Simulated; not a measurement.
# O12, PBE: a self-consistent calculation at fixed positions

Program: an electronic-structure code (development build), plane waves with its own PAW datasets. The cell is a slab in vacuum. It was generated, and needn't be a real material.

## Input

Lengths are in Å, energies in eV and positions fractional. Keys for the starting density, mixing and convergence are left out.

```yaml
crystal:
  lattice:
    - [2.026387, 0.0, 0.0]
    - [0.685008, -1.912019, 0.0]
    - [0.0, 0.0, 35.17926291]
  atoms:
    - { symbol: O, position: [0.182961, 0.279007, 0.24161962] }
    - { symbol: O, position: [0.804711, 0.713925, 0.28421879] }
    - { symbol: O, position: [0.23868, 0.211483, 0.33366989] }
    - { symbol: O, position: [0.714705, 0.939444, 0.38029123] }
    - { symbol: O, position: [0.32458, 0.266955, 0.43465183] }
    - { symbol: O, position: [0.648163, 0.88661, 0.47526911] }
    - { symbol: O, position: [0.182413, 0.094294, 0.52477283] }
    - { symbol: O, position: [0.713826, 0.844114, 0.56950275] }
    - { symbol: O, position: [0.125549, 0.326984, 0.6143996] }
    - { symbol: O, position: [0.630803, 0.870448, 0.66517881] }
    - { symbol: O, position: [0.248736, 0.267321, 0.70749838] }
    - { symbol: O, position: [0.713844, 0.737626, 0.75838038] }
kpoints:
  mp_grid: { grid: [9, 9, 1], shift: [0.0, 0.0, 0.0] }
magnetization:
  spin_polarized: false
scf:
  occupations: { method: fermi_dirac }
  lower_state_search: "off"
hamiltonian:
  pseudopotentials: { kind: paw }
  xc: pbe
efield:
  axis: 3
  dipole_correction: true
basis:
  ecutwfc: 420
```

## Result

- Free energy: -6748.4564 eV per cell, -562.3714 eV per atom (its zero depends on the PAW datasets)
- Energy extrapolated to zero smearing: -6748.3293 eV per cell
- Valence electrons: 72
- k-points at the start of the run: 41
- Spin: not polarised

Electrons near each atom are the smooth valence density's integral over a sphere (radii in Å: O 0.95). The spheres may overlap, only waves up to 11 Å⁻¹ are summed, and the values aren't ionic charges.

| Atom | Electrons |
|---|---|
| O 1 | 5.24 |
| O 2 | 5.27 |
| O 3 | 5.24 |
| O 4 | 5.23 |
| O 5 | 5.32 |
| O 6 | 5.34 |
| O 7 | 5.27 |
| O 8 | 5.28 |
| O 9 | 5.25 |
| O 10 | 5.28 |
| O 11 | 5.26 |
| O 12 | 5.16 |

Long-wave Fourier components of the smooth valence density, as its integral over the cell times exp(-iG·r), in electrons:

| h k l | d, Å | Re | Im |
|---|---|---|---|
| 0 0 1 | 35.179 | -39.9 | -0.10 |
| 0 0 2 | 17.590 | -7.78 | -0.75 |
| 0 0 3 | 11.726 | 10.6 | 1.22 |
| 0 0 4 | 8.795 | 8.43 | -0.11 |
| 0 0 5 | 7.036 | -5.29 | -1.01 |
| 0 0 6 | 5.863 | -6.46 | 0.40 |
| 0 0 7 | 5.026 | 1.82 | 0.29 |
| 0 0 8 | 4.397 | 3.86 | 1.37 |
| 0 0 9 | 3.909 | 3.13 | -3.72 |
| 0 0 10 | 3.518 | -6.02 | 2.78 |
| 0 0 11 | 3.198 | -1.07 | 1.32 |
| 0 0 12 | 2.932 | 1.13 | -3.82 |
| 0 0 13 | 2.706 | 5.89 | 2.31 |
| 0 0 14 | 2.513 | -3.78 | -0.02 |

This state isn't known to be the ground state.
